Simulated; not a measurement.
# Rb2Fe2O5, PBE: a self-consistent calculation at fixed positions

Program: an electronic-structure code (development build), plane waves with its own PAW datasets. The cell is a known structure type with other elements put in, at an estimated volume. It was generated, and needn't be a real material.

## Input

Lengths are in Å, energies in eV and positions fractional. Keys for the starting density, mixing and convergence are left out.

```yaml
crystal:
  lattice:
    - [0.0, 3.797072, 0.0]
    - [5.637208, -1.898536, 0.0]
    - [1.245763, 0.0, -6.856331]
  atoms:
    - { symbol: Rb, position: [0.59888, 0.19776, 0.15134] }
    - { symbol: Rb, position: [0.40112, 0.80224, 0.84866] }
    - { symbol: Fe, position: [0.85256, 0.70512, 0.41163], spin: 4.0 }
    - { symbol: Fe, position: [0.14744, 0.29488, 0.58837], spin: -4.0 }
    - { symbol: O, position: [0.678, 0.356, 0.5214] }
    - { symbol: O, position: [0.322, 0.644, 0.4786] }
    - { symbol: O, position: [0.0, 0.0, 0.5] }
    - { symbol: O, position: [0.8763, 0.7526, 0.1645] }
    - { symbol: O, position: [0.1237, 0.2474, 0.8355] }
kpoints:
  mp_grid: { grid: [5, 3, 3], shift: [0.0, 0.5, 0.0] }
magnetization:
  spin_polarized: true
scf:
  occupations: { method: gaussian, width: 0.0464 }
hamiltonian:
  pseudopotentials: { kind: paw }
  xc: pbe
basis:
  ecutwfc: 420
```

## Result

- Free energy: -18332.3611 eV per cell, -2036.9290 eV per atom (its zero depends on the PAW datasets)
- Energy extrapolated to zero smearing: -18332.3608 eV per cell
- Valence electrons: 80
- k-points at the start of the run: 23
- Spin: collinear
- Total spin moment of the cell: about 0.0 μB

Electrons near each atom are the smooth valence density's integral over a sphere (radii in Å: Rb 1.40, Fe 1.40, O 0.95). The spheres may overlap, only waves up to 11 Å⁻¹ are summed, and the values aren't ionic charges. The spin moments are the program's own, from other spheres that don't overlap.

| Atom | Electrons | Spin moment, μB |
|---|---|---|
| Rb 1 | 7.48 | 0.00 |
| Rb 2 | 7.48 | 0.00 |
| Fe 3 | 16.75 | 2.46 |
| Fe 4 | 16.75 | -2.46 |
| O 5 | 5.63 | 0.03 |
| O 6 | 5.63 | -0.03 |
| O 7 | 5.62 | 0.00 |
| O 8 | 5.62 | 0.30 |
| O 9 | 5.62 | -0.30 |

Long-wave Fourier components of the smooth valence density, as its integral over the cell times exp(-iG·r), in electrons:

| h k l | d, Å | Re | Im |
|---|---|---|---|
| 0 0 1 | 6.856 | -27.4 | 0.00 |
| 0 1 0 | 5.546 | -4.41 | 0.00 |
| 0 1 1 | 4.747 | 24.6 | 0.00 |
| 0 1 -1 | 3.978 | -5.09 | 0.00 |
| 1 0 0 | 3.592 | 14.1 | 0.00 |
| 1 -1 0 | 3.592 | 14.1 | 0.00 |
| 0 0 2 | 3.428 | 16.9 | 0.00 |
| 1 0 1 | 3.261 | 5.43 | 0.00 |
| 1 -1 -1 | 3.261 | 5.43 | 0.00 |
| 0 1 2 | 3.182 | -26.2 | 0.00 |
| 1 0 -1 | 3.109 | -31.3 | 0.00 |
| 1 -1 1 | 3.109 | -31.3 | 0.00 |
| 0 2 0 | 2.773 | -30.2 | 0.00 |
| 0 2 1 | 2.747 | -5.30 | 0.00 |

This state isn't known to be the ground state.
